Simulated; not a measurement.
# N2Ti2I2, r2SCAN with spin-orbit coupling: a self-consistent calculation at fixed positions

Program: an electronic-structure code (development build), plane waves with its own PAW datasets. The cell is strained, with displaced atoms. It was generated, and needn't be a real material.

## Input

Lengths are in Å, energies in eV and positions fractional. Keys for the starting density, mixing and convergence are left out.

```yaml
crystal:
  lattice:
    - [4.00947, 0.035842, 0.008778]
    - [0.031967, 3.58978, 0.045374]
    - [0.019946, 0.115597, 9.190674]
  atoms:
    - { symbol: "N", position: [0.993931, 0.042107, 0.97674] }
    - { symbol: "N", position: [0.506618, 0.51216, 0.023092] }
    - { symbol: Ti, position: [0.020249, 0.541799, 0.076401], spin: 1, spin_axis: [0.00217, 0.01258, 0.99992] }
    - { symbol: Ti, position: [0.495036, 0.983403, 0.91308], spin: 1, spin_axis: [0.00217, 0.01258, 0.99992] }
    - { symbol: I, position: [0.007374, 0.005248, 0.320931] }
    - { symbol: I, position: [0.539835, 0.476945, 0.705934] }
kpoints:
  mp_grid: { grid: [5, 5, 2], shift: [0.0, 0.0, 0.5] }
magnetization:
  noncollinear: true
  spin_orbit: true
scf:
  occupations: { method: fermi_dirac }
hamiltonian:
  pseudopotentials: { kind: paw_fr }
  xc: r2scan
basis:
  ecutwfc: 500
```

## Result

- Free energy: -20816.1686 eV per cell, -3469.3614 eV per atom (its zero depends on the PAW datasets)
- Energy extrapolated to zero smearing: -20816.1650 eV per cell
- Valence electrons: 68
- k-points at the start of the run: 50
- Spin: spinor wavefunctions, with every site's spin moment under 0.01 μB

Electrons near each atom are the smooth valence density's integral over a sphere (radii in Å: N 1.02, Ti 1.40, I 1.40). The spheres may overlap, only waves up to 11 Å⁻¹ are summed, and the values aren't ionic charges.

| Atom | Electrons |
|---|---|
| N 1 | 4.97 |
| N 2 | 4.97 |
| Ti 3 | 11.30 |
| Ti 4 | 11.39 |
| I 5 | 15.13 |
| I 6 | 15.24 |

Long-wave Fourier components of the smooth valence density, as its integral over the cell times exp(-iG·r), in electrons:

| h k l | d, Å | Re | Im |
|---|---|---|---|
| 0 0 1 | 9.188 | 17.8 | 1.55 |
| 0 0 2 | 4.594 | -1.84 | 4.07 |
| 1 0 0 | 4.009 | 0.26 | 1.44 |
| 1 0 1 | 3.680 | -5.40 | -29.9 |
| 1 0 -1 | 3.669 | 1.90 | 27.0 |
| 0 1 0 | 3.588 | 0.27 | 0.19 |
| 0 1 1 | 3.372 | 0.01 | -9.67 |
| 0 1 -1 | 3.314 | -3.79 | 14.3 |
| 0 0 3 | 3.063 | 24.5 | -4.47 |
| 1 0 2 | 3.027 | 3.91 | 0.47 |
| 1 0 -2 | 3.015 | 1.68 | -4.96 |
| 0 1 2 | 2.863 | 2.00 | 28.3 |
| 0 1 -2 | 2.794 | 0.60 | -23.3 |
| 1 1 0 | 2.698 | 12.0 | -1.16 |

This state isn't known to be the ground state.
